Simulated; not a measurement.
# Sr2S5IrNH3, PBE with spin-orbit coupling: a self-consistent calculation at fixed positions

Program: an electronic-structure code (development build), plane waves with its own PAW datasets. The cell is a crystal's, with a point defect. It was generated, and needn't be a real material.

## Input

Lengths are in Å, energies in eV and positions fractional. Keys for the starting density, mixing and convergence are left out.

```yaml
crystal:
  lattice:
    - [3.803862, 6.235511, -0.018715]
    - [-3.769726, 6.215802, -0.05003]
    - [0.016875, -0.021387, 4.119414]
  atoms:
    - { symbol: Sr, position: [0.669743, 0.665199, 0.001624] }
    - { symbol: Sr, position: [0.336063, 0.33574, 0.993992] }
    - { symbol: S, position: [0.006512, 0.18765, 0.997941] }
    - { symbol: Ir, position: [0.188057, 0.811803, 0.999658] }
    - { symbol: S, position: [0.810557, 0.002091, 0.999135] }
    - { symbol: "N", position: [0.000422, 0.003864, 0.000973] }
    - { symbol: S, position: [0.462626, 0.996046, 0.498789] }
    - { symbol: S, position: [0.998095, 0.550012, 0.496296] }
    - { symbol: S, position: [0.55367, 0.449021, 0.489987] }
    - { symbol: H, position: [0.30692, 0.001895, 0.497793] }
    - { symbol: H, position: [0.0019, 0.692278, 0.489423] }
    - { symbol: H, position: [0.692669, 0.310527, 0.49852] }
kpoints:
  mp_grid: { grid: [3, 3, 5], shift: [0.5, 0.0, 0.0] }
magnetization:
  noncollinear: true
  spin_orbit: true
scf:
  occupations: { method: fermi_dirac }
hamiltonian:
  pseudopotentials: { kind: paw_fr }
  xc: pbe
basis:
  ecutwfc: 420
```

## Result

- Free energy: -23985.6761 eV per cell, -1998.8063 eV per atom (its zero depends on the PAW datasets)
- Energy extrapolated to zero smearing: -23985.6024 eV per cell
- Valence electrons: 75
- k-points at the start of the run: 23
- Spin: spinor wavefunctions, with every site's spin moment under 0.01 μB

Electrons near each atom are the smooth valence density's integral over a sphere (radii in Å: Sr 1.40, S 1.32, Ir 1.40, N 1.02, H 0.66). The spheres may overlap, only waves up to 11 Å⁻¹ are summed, and the values aren't ionic charges.

| Atom | Electrons |
|---|---|
| Sr 1 | 8.12 |
| Sr 2 | 8.11 |
| S 3 | 6.88 |
| Ir 4 | 17.42 |
| S 5 | 6.73 |
| N 6 | 7.48 |
| S 7 | 5.79 |
| S 8 | 5.86 |
| S 9 | 5.87 |
| H 10 | 1.04 |
| H 11 | 1.14 |
| H 12 | 1.13 |

Long-wave Fourier components of the smooth valence density, as its integral over the cell times exp(-iG·r), in electrons:

| h k l | d, Å | Re | Im |
|---|---|---|---|
| 1 0 0 | 6.486 | 4.57 | -8.77 |
| 0 1 0 | 6.455 | 4.49 | 9.23 |
| 1 1 0 | 6.225 | 10.6 | 0.10 |
| 0 0 1 | 4.119 | 22.7 | -0.20 |
| 1 -1 0 | 3.787 | 4.46 | -8.25 |
| 2 1 0 | 3.648 | 13.5 | -6.37 |
| 1 2 0 | 3.631 | 13.4 | 5.18 |
| 0 1 -1 | 3.492 | 9.51 | 7.11 |
| 1 0 1 | 3.479 | 10.1 | -7.79 |
| 1 0 -1 | 3.475 | 9.53 | -7.90 |
| 0 1 1 | 3.453 | 9.87 | 7.48 |
| 1 1 -1 | 3.452 | 14.9 | 0.02 |
| 1 1 1 | 3.418 | 14.4 | -0.25 |
| 2 0 0 | 3.243 | -0.80 | -6.14 |

This state isn't known to be the ground state.
